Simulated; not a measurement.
# O10RbNb3Sr2, PBEsol: a self-consistent calculation at fixed positions

Program: an electronic-structure code (development build), plane waves with its own PAW datasets. The cell is strained, with displaced atoms. It was generated, and needn't be a real material.

## Input

Lengths are in Å, energies in eV and positions fractional. Keys for the starting density, mixing and convergence are left out.

```yaml
crystal:
  lattice:
    - [3.93750101, -0.00920064, -0.04140082]
    - [-0.00920064, 3.86468996, 0.0086433]
    - [-0.16234386, 0.03389272, 15.17780511]
  atoms:
    - { symbol: O, position: [0.99659281, 0.50114916, 0.26312151] }
    - { symbol: O, position: [0.50372937, 0.99843129, 0.26695954] }
    - { symbol: O, position: [0.99168995, 0.49261421, 0.73647714] }
    - { symbol: O, position: [0.50559035, 0.00199798, 0.73496591] }
    - { symbol: O, position: [0.00707888, 0.99967536, 0.40108659] }
    - { symbol: O, position: [0.00205774, 0.99610882, 0.60141085] }
    - { symbol: Rb, position: [0.49579417, 0.49556991, 0.50022507] }
    - { symbol: O, position: [0.99447216, 0.49449758, 0.99979566] }
    - { symbol: O, position: [0.50241996, 0.00118716, 0.00084469] }
    - { symbol: Nb, position: [0.99747053, 0.00359554, 0.99821584] }
    - { symbol: Nb, position: [0.99838315, 0.99944072, 0.28919692] }
    - { symbol: Nb, position: [0.00856822, 0.99161732, 0.71089948] }
    - { symbol: Sr, position: [0.49674807, 0.496323, 0.14622147] }
    - { symbol: Sr, position: [0.49798062, 0.49550448, 0.85524459] }
    - { symbol: O, position: [0.00381253, 0.00181569, 0.12952622] }
    - { symbol: O, position: [0.00160104, 0.00582153, 0.87315147] }
kpoints:
  mp_grid: { grid: [5, 5, 2], shift: [0.0, 0.0, 0.0] }
magnetization:
  spin_polarized: false
scf:
  occupations: { method: fermi_dirac, width: 0.0177 }
  lower_state_search: "off"
hamiltonian:
  pseudopotentials: { kind: paw }
  xc: pbesol
basis:
  ecutwfc: 420
```

## Result

- Free energy: -29315.9391 eV per cell, -1832.2462 eV per atom (its zero depends on the PAW datasets)
- Energy extrapolated to zero smearing: -29315.9391 eV per cell
- Valence electrons: 128
- k-points at the start of the run: 26
- Spin: not polarised

Electrons near each atom are the smooth valence density's integral over a sphere (radii in Å: O 0.95, Rb 1.40, Nb 1.40, Sr 1.40). The spheres may overlap, only waves up to 11 Å⁻¹ are summed, and the values aren't ionic charges.

| Atom | Electrons |
|---|---|
| O 1 | 5.78 |
| O 2 | 5.76 |
| O 3 | 5.78 |
| O 4 | 5.75 |
| O 5 | 5.79 |
| O 6 | 5.84 |
| Rb 7 | 7.44 |
| O 8 | 5.82 |
| O 9 | 5.78 |
| Nb 10 | 12.47 |
| Nb 11 | 12.57 |
| Nb 12 | 12.70 |
| Sr 13 | 8.05 |
| Sr 14 | 8.05 |
| O 15 | 5.68 |
| O 16 | 5.73 |

Long-wave Fourier components of the smooth valence density, as its integral over the cell times exp(-iG·r), in electrons:

| h k l | d, Å | Re | Im |
|---|---|---|---|
| 0 0 1 | 15.175 | 17.8 | 0.07 |
| 0 0 2 | 7.588 | -13.5 | 0.29 |
| 0 0 3 | 5.058 | 15.4 | 0.49 |
| 1 0 0 | 3.937 | 28.3 | -0.11 |
| 0 1 0 | 3.865 | 28.1 | -0.73 |
| 1 0 -1 | 3.830 | 1.26 | 0.42 |
| 0 0 4 | 3.794 | 23.0 | 0.89 |
| 1 0 1 | 3.791 | 1.49 | 0.68 |
| 0 1 1 | 3.749 | 1.06 | -0.73 |
| 0 1 -1 | 3.741 | 0.96 | -0.89 |
| 1 0 -2 | 3.525 | -5.26 | -0.19 |
| 1 0 2 | 3.465 | -5.49 | -0.09 |
| 0 1 2 | 3.450 | -4.82 | -0.38 |
| 0 1 -2 | 3.438 | -5.54 | -0.79 |

This state isn't known to be the ground state.
